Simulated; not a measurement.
# FeCr, PBE: a self-consistent calculation at fixed positions

Program: an electronic-structure code (development build), plane waves with its own PAW datasets. The cell is a known structure type with other elements put in, at an estimated volume. It was generated, and needn't be a real material.

## Input

Lengths are in Å, energies in eV and positions fractional. Keys for the starting density, mixing and convergence are left out.

```yaml
crystal:
  lattice:
    - [2.55249569, 0.0, 0.0]
    - [0.0, 2.55249569, 0.0]
    - [0.0, 0.0, 3.60977402]
  atoms:
    - { symbol: Fe, position: [0.0, 0.0, 0.0], spin: 3.3, spin_axis: [0.16134, -0.66133, -0.73254] }
    - { symbol: Cr, position: [0.5, 0.5, 0.5], spin: 2.48, spin_axis: [0.76173, 0.5315, 0.3705] }
kpoints:
  mp_grid: { grid: [7, 7, 5], shift: [0.5, 0.5, 0.5] }
magnetization:
  noncollinear: true
  spin_orbit: false
scf:
  occupations: { method: fermi_dirac }
hamiltonian:
  pseudopotentials: { kind: paw }
  xc: pbe
basis:
  ecutwfc: 420
```

## Result

The moments were held by a constraint that the input above leaves out: spin_locking {"lock_directions": true}.

- Free energy: -7857.9467 eV per cell, -3928.9733 eV per atom (its zero depends on the PAW datasets)
- Energy extrapolated to zero smearing: -7857.9049 eV per cell
- Valence electrons: 30
- k-points at the start of the run: 30
- Spin: spinor wavefunctions
- Total spin moment of the cell: about (0.4, -0.6, -0.7) μB

Electrons near each atom are the smooth valence density's integral over a sphere (radii in Å: Fe 1.40, Cr 1.40). The spheres may overlap, only waves up to 11 Å⁻¹ are summed, and the values aren't ionic charges. The spin moments are the program's own, under a smooth weight round each atom that overlaps its neighbours', so an atom can show some of a neighbour's spin and they needn't add up to the total.

| Atom | Electrons | Spin moment (x, y, z), μB |
|---|---|---|
| Fe 1 | 16.08 | 0.17, -0.69, -0.77 |
| Cr 2 | 13.78 | 0.20, 0.13, 0.09 |

Long-wave Fourier components of the smooth valence density, as the integral over the cell of the density times exp(-iG·r), in electrons:

| h k l | d, Å | Re | Im |
|---|---|---|---|
| 0 0 1 | 3.610 | 2.09 | 0.00 |
| 0 1 0 | 2.553 | 2.01 | 0.00 |
| 1 0 0 | 2.553 | 2.01 | 0.00 |
| 0 1 1 | 2.084 | 15.5 | 0.00 |
| 0 1 -1 | 2.084 | 15.5 | 0.00 |
| 1 0 1 | 2.084 | 15.5 | 0.00 |
| 1 0 -1 | 2.084 | 15.5 | 0.00 |
| 1 1 0 | 1.805 | 13.2 | 0.00 |
| 1 -1 0 | 1.805 | 13.2 | 0.00 |
| 0 0 2 | 1.805 | 13.3 | 0.00 |
| 1 1 1 | 1.614 | 1.56 | 0.00 |
| 1 1 -1 | 1.614 | 1.56 | 0.00 |
| 1 -1 1 | 1.614 | 1.56 | 0.00 |
| 1 -1 -1 | 1.614 | 1.56 | 0.00 |
